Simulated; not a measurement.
# Ho4Cd2Se4, r2SCAN: a self-consistent calculation at fixed positions

Program: an electronic-structure code (development build), plane waves with its own PAW datasets. The cell is a known structure type with other elements put in, at an estimated volume. It was generated, and needn't be a real material.

## Input

Lengths are in Å, energies in eV and positions fractional. Keys for the starting density, mixing and convergence are left out.

```yaml
crystal:
  lattice:
    - [4.413075, 0.0, 0.0]
    - [2.206538, -8.369026, 0.0]
    - [0.0, 0.0, -7.450008]
  atoms:
    - { symbol: Ho, position: [0.29783, 0.40434, 0.39366] }
    - { symbol: Ho, position: [0.70217, 0.59566, 0.89366] }
    - { symbol: Ho, position: [0.46614, 0.06772, 0.73382] }
    - { symbol: Ho, position: [0.53386, 0.93228, 0.23382] }
    - { symbol: Cd, position: [0.09655, 0.8069, 0.57503] }
    - { symbol: Cd, position: [0.90345, 0.1931, 0.07503] }
    - { symbol: Se, position: [0.06326, 0.87348, 0.94136] }
    - { symbol: Se, position: [0.93674, 0.12652, 0.44136] }
    - { symbol: Se, position: [0.32336, 0.35328, 0.98021] }
    - { symbol: Se, position: [0.67664, 0.64672, 0.48021] }
kpoints:
  mp_grid: { grid: [4, 2, 3], shift: [0.0, 0.5, 0.0] }
magnetization:
  spin_polarized: false
scf:
  occupations: { method: fermi_dirac }
  lower_state_search: standard
hamiltonian:
  pseudopotentials: { kind: paw }
  xc: r2scan
basis:
  ecutwfc: 500
```

## Result

- Free energy: -83770.8639 eV per cell, -8377.0864 eV per atom (its zero depends on the PAW datasets)
- Energy extrapolated to zero smearing: -83770.0302 eV per cell
- Valence electrons: 188
- k-points at the start of the run: 8
- Spin: not polarised

Electrons near each atom are the smooth valence density's integral over a sphere (radii in Å: Ho 1.40, Cd 1.40, Se 1.40). The spheres may overlap, only waves up to 11 Å⁻¹ are summed, and the values aren't ionic charges.

| Atom | Electrons |
|---|---|
| Ho 1 | 18.87 |
| Ho 2 | 18.87 |
| Ho 3 | 18.92 |
| Ho 4 | 18.92 |
| Cd 5 | 18.85 |
| Cd 6 | 18.85 |
| Se 7 | 15.08 |
| Se 8 | 15.08 |
| Se 9 | 15.11 |
| Se 10 | 15.11 |

Long-wave Fourier components of the smooth valence density, as its integral over the cell times exp(-iG·r), in electrons:

| h k l | d, Å | Re | Im |
|---|---|---|---|
| 0 1 0 | 8.369 | 19.5 | 0.00 |
| 0 1 1 | 5.565 | -17.3 | -15.4 |
| 0 1 -1 | 5.565 | 17.3 | -15.4 |
| 1 0 0 | 4.267 | -2.60 | 0.00 |
| 1 1 0 | 4.267 | -2.60 | 0.00 |
| 0 2 0 | 4.184 | 1.50 | 0.00 |
| 0 0 2 | 3.725 | 37.1 | 21.9 |
| 1 0 1 | 3.703 | 2.34 | 8.28 |
| 1 0 -1 | 3.703 | -2.34 | 8.28 |
| 1 1 1 | 3.703 | -2.35 | -8.29 |
| 1 1 -1 | 3.703 | 2.35 | -8.29 |
| 0 2 1 | 3.648 | 19.8 | 8.52 |
| 0 2 -1 | 3.648 | -19.8 | 8.52 |
| 1 2 0 | 3.461 | 24.2 | 0.00 |

This state isn't known to be the ground state.
